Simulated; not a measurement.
# Tb2Cd4Cu2, PBE: a self-consistent calculation at fixed positions

Program: an electronic-structure code (development build), plane waves with its own PAW datasets. The cell is a known structure type with other elements put in, then strained and with its atoms displaced. It was generated, and needn't be a real material.

## Input

Lengths are in Å, energies in eV and positions fractional. Keys for the starting density, mixing and convergence are left out.

```yaml
crystal:
  lattice:
    - [4.019616, -0.001811, 0.016653]
    - [-0.001811, 4.024688, -0.027563]
    - [0.042321, -0.07005, 10.170971]
  atoms:
    - { symbol: Tb, position: [0.250559, 0.256308, 0.243232] }
    - { symbol: Tb, position: [0.758883, 0.751508, 0.762242] }
    - { symbol: Cd, position: [0.744436, 0.241151, 0.997183] }
    - { symbol: Cd, position: [0.239754, 0.747017, 0.000224] }
    - { symbol: Cd, position: [0.748697, 0.759299, 0.339586] }
    - { symbol: Cd, position: [0.248177, 0.257258, 0.664028] }
    - { symbol: Cu, position: [0.750389, 0.23818, 0.496566] }
    - { symbol: Cu, position: [0.252195, 0.737328, 0.498523] }
kpoints:
  mp_grid: { grid: [5, 5, 2], shift: [0.0, 0.0, 0.0] }
magnetization:
  spin_polarized: false
scf:
  occupations: { method: fermi_dirac }
  lower_state_search: "off"
hamiltonian:
  pseudopotentials: { kind: paw }
  xc: pbe
basis:
  ecutwfc: 420
```

## Result

- Free energy: -66145.3563 eV per cell, -8268.1695 eV per atom (its zero depends on the PAW datasets)
- Energy extrapolated to zero smearing: -66144.4991 eV per cell
- Valence electrons: 156
- k-points at the start of the run: 26
- Spin: not polarised

Electrons near each atom are the smooth valence density's integral over a sphere (radii in Å: Tb 1.40, Cd 1.40, Cu 1.40). The spheres may overlap, only waves up to 11 Å⁻¹ are summed, and the values aren't ionic charges.

| Atom | Electrons |
|---|---|
| Tb 1 | 16.91 |
| Tb 2 | 16.91 |
| Cd 3 | 18.88 |
| Cd 4 | 18.88 |
| Cd 5 | 19.07 |
| Cd 6 | 19.04 |
| Cu 7 | 18.49 |
| Cu 8 | 18.49 |

Long-wave Fourier components of the smooth valence density, as its integral over the cell times exp(-iG·r), in electrons:

| h k l | d, Å | Re | Im |
|---|---|---|---|
| 0 0 1 | 10.170 | -16.6 | -0.06 |
| 0 0 2 | 5.085 | 22.3 | 3.05 |
| 0 1 0 | 4.024 | 0.28 | 0.02 |
| 1 0 0 | 4.019 | 1.07 | 0.01 |
| 0 1 -1 | 3.760 | 1.26 | 0.91 |
| 1 0 1 | 3.749 | -0.22 | 1.24 |
| 1 0 -1 | 3.728 | 1.53 | -0.85 |
| 0 1 1 | 3.725 | -0.20 | -0.49 |
| 0 0 3 | 3.390 | 22.8 | -1.47 |
| 0 1 -2 | 3.177 | 27.5 | -0.72 |
| 1 0 2 | 3.166 | -29.0 | 0.53 |
| 1 0 -2 | 3.141 | 28.0 | 0.84 |
| 0 1 2 | 3.135 | -25.8 | 2.09 |
| 1 -1 0 | 2.845 | -5.99 | 3.59 |

This state isn't known to be the ground state.
